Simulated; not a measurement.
# SrPt3V2, r2SCAN: a self-consistent calculation at fixed positions

Program: an electronic-structure code (development build), plane waves with its own PAW datasets. The cell is a known structure type with other elements put in, at an estimated volume. It was generated, and needn't be a real material.

## Input

Lengths are in Å, energies in eV and positions fractional. Keys for the starting density, mixing and convergence are left out.

```yaml
crystal:
  lattice:
    - [5.664134, 0.0, 0.0]
    - [-2.832067, 4.905288, 0.0]
    - [0.0, 0.0, 3.894748]
  atoms:
    - { symbol: Sr, position: [0.0, 0.0, 0.0] }
    - { symbol: Pt, position: [0.5, 0.0, 0.5] }
    - { symbol: Pt, position: [0.5, 0.5, 0.5] }
    - { symbol: Pt, position: [0.0, 0.5, 0.5] }
    - { symbol: V, position: [0.66667, 0.33333, 0.0] }
    - { symbol: V, position: [0.33333, 0.66667, 0.0] }
kpoints:
  mp_grid: { grid: [4, 4, 5], shift: [0.0, 0.0, 0.0] }
magnetization:
  spin_polarized: false
scf:
  occupations: { method: fermi_dirac }
  lower_state_search: "off"
hamiltonian:
  pseudopotentials: { kind: paw }
  xc: r2scan
basis:
  ecutwfc: 500
```

## Result

- Free energy: -47002.2541 eV per cell, -7833.7090 eV per atom (its zero depends on the PAW datasets)
- Energy extrapolated to zero smearing: -47002.1560 eV per cell
- Valence electrons: 90
- k-points at the start of the run: 12
- Spin: not polarised

Electrons near each atom are the smooth valence density's integral over a sphere (radii in Å: Sr 1.40, Pt 1.40, V 1.40). The spheres may overlap, only waves up to 11 Å⁻¹ are summed, and the values aren't ionic charges.

| Atom | Electrons |
|---|---|
| Sr 1 | 8.08 |
| Pt 2 | 17.21 |
| Pt 3 | 17.21 |
| Pt 4 | 17.21 |
| V 5 | 12.43 |
| V 6 | 12.43 |

Long-wave Fourier components of the smooth valence density, as its integral over the cell times exp(-iG·r), in electrons:

| h k l | d, Å | Re | Im |
|---|---|---|---|
| 0 1 0 | 4.905 | -18.4 | 0.00 |
| 1 0 0 | 4.905 | -18.4 | 0.00 |
| 1 -1 0 | 4.905 | -18.4 | 0.00 |
| 0 0 1 | 3.895 | -14.1 | 0.00 |
| 0 1 1 | 3.050 | 7.30 | 0.00 |
| 0 1 -1 | 3.050 | 7.30 | 0.00 |
| 1 0 1 | 3.050 | 7.30 | 0.00 |
| 1 0 -1 | 3.050 | 7.30 | 0.00 |
| 1 -1 1 | 3.050 | 7.30 | 0.00 |
| 1 -1 -1 | 3.050 | 7.30 | 0.00 |
| 1 1 0 | 2.832 | 9.74 | 0.00 |
| 1 -2 0 | 2.832 | 9.74 | 0.00 |
| 2 -1 0 | 2.832 | 9.74 | 0.00 |
| 0 2 0 | 2.453 | 22.5 | 0.00 |

This state isn't known to be the ground state.
